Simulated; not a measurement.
# Li6Sm2Tl4, PBE: a self-consistent calculation at fixed positions

Program: an electronic-structure code (development build), plane waves with its own PAW datasets. The cell is a known structure type with other elements put in, at an estimated volume. It was generated, and needn't be a real material.

## Input

Lengths are in Å, energies in eV and positions fractional. Keys for the starting density, mixing and convergence are left out.

```yaml
crystal:
  lattice:
    - [0.0, 7.97988224, 0.0]
    - [4.60719228, 0.0, 0.0]
    - [0.0, 0.0, 7.31065845]
  atoms:
    - { symbol: Li, position: [0.33335, 0.99995, 0.648] }
    - { symbol: Li, position: [0.83335, 0.49995, 0.648] }
    - { symbol: Li, position: [0.16665, 0.50005, 0.352] }
    - { symbol: Li, position: [0.66665, 5.0e-05, 0.352] }
    - { symbol: Li, position: [0.0, 0.0, 0.5] }
    - { symbol: Li, position: [0.5, 0.5, 0.5] }
    - { symbol: Sm, position: [0.0, 0.0, 0.0] }
    - { symbol: Sm, position: [0.5, 0.5, 0.0] }
    - { symbol: Tl, position: [0.33335, 0.99995, 0.24792] }
    - { symbol: Tl, position: [0.83335, 0.49995, 0.24792] }
    - { symbol: Tl, position: [0.16665, 0.50005, 0.75208] }
    - { symbol: Tl, position: [0.66665, 5.0e-05, 0.75208] }
kpoints:
  mp_grid: { grid: [3, 4, 3], shift: [0.5, 0.5, 0.5] }
magnetization:
  spin_polarized: true
scf:
  occupations: { method: gaussian, width: 0.1411 }
hamiltonian:
  pseudopotentials: { kind: paw }
  xc: pbe
basis:
  ecutwfc: 420
```

## Result

- Free energy: -63496.3264 eV per cell, -5291.3605 eV per atom (its zero depends on the PAW datasets)
- Energy extrapolated to zero smearing: -63496.2037 eV per cell
- Valence electrons: 102
- k-points at the start of the run: 18 (the crystal's symmetry wasn't imposed)
- Spin: collinear
- Total spin moment of the cell: about 0.0 μB

Electrons near each atom are the smooth valence density's integral over a sphere (radii in Å: Li 1.40, Sm 1.40, Tl 1.40). The spheres may overlap, only waves up to 11 Å⁻¹ are summed, and the values aren't ionic charges. The spin moments are the program's own, from other spheres that don't overlap.

| Atom | Electrons | Spin moment, μB |
|---|---|---|
| Li 1 | 2.74 | -0.01 |
| Li 2 | 2.74 | 0.01 |
| Li 3 | 2.74 | 0.01 |
| Li 4 | 2.74 | -0.01 |
| Li 5 | 2.59 | 0.00 |
| Li 6 | 2.59 | 0.00 |
| Sm 7 | 13.73 | -5.70 |
| Sm 8 | 13.73 | 5.70 |
| Tl 9 | 11.40 | 0.01 |
| Tl 10 | 11.40 | -0.01 |
| Tl 11 | 11.40 | -0.01 |
| Tl 12 | 11.40 | 0.01 |

Long-wave Fourier components of the smooth valence density, as its integral over the cell times exp(-iG·r), in electrons:

| h k l | d, Å | Re | Im |
|---|---|---|---|
| 0 0 1 | 7.311 | 17.0 | 0.00 |
| 1 1 0 | 3.990 | 4.02 | 0.00 |
| 1 -1 0 | 3.990 | 3.99 | 0.00 |
| 2 0 0 | 3.990 | 4.03 | 0.00 |
| 0 0 2 | 3.655 | -11.0 | 0.00 |
| 1 1 1 | 3.502 | -4.16 | 0.00 |
| 1 1 -1 | 3.502 | 40.2 | 0.00 |
| 1 -1 1 | 3.502 | -4.15 | 0.00 |
| 1 -1 -1 | 3.502 | 40.2 | 0.00 |
| 2 0 1 | 3.502 | 40.1 | 0.00 |
| 2 0 -1 | 3.502 | -4.12 | 0.00 |
| 1 1 2 | 2.695 | 25.8 | 0.00 |
| 1 1 -2 | 2.695 | 38.5 | 0.00 |
| 1 -1 2 | 2.695 | 25.8 | 0.00 |

This state isn't known to be the ground state. An open f shell has many self-consistent states, and a run often ends in a higher one.
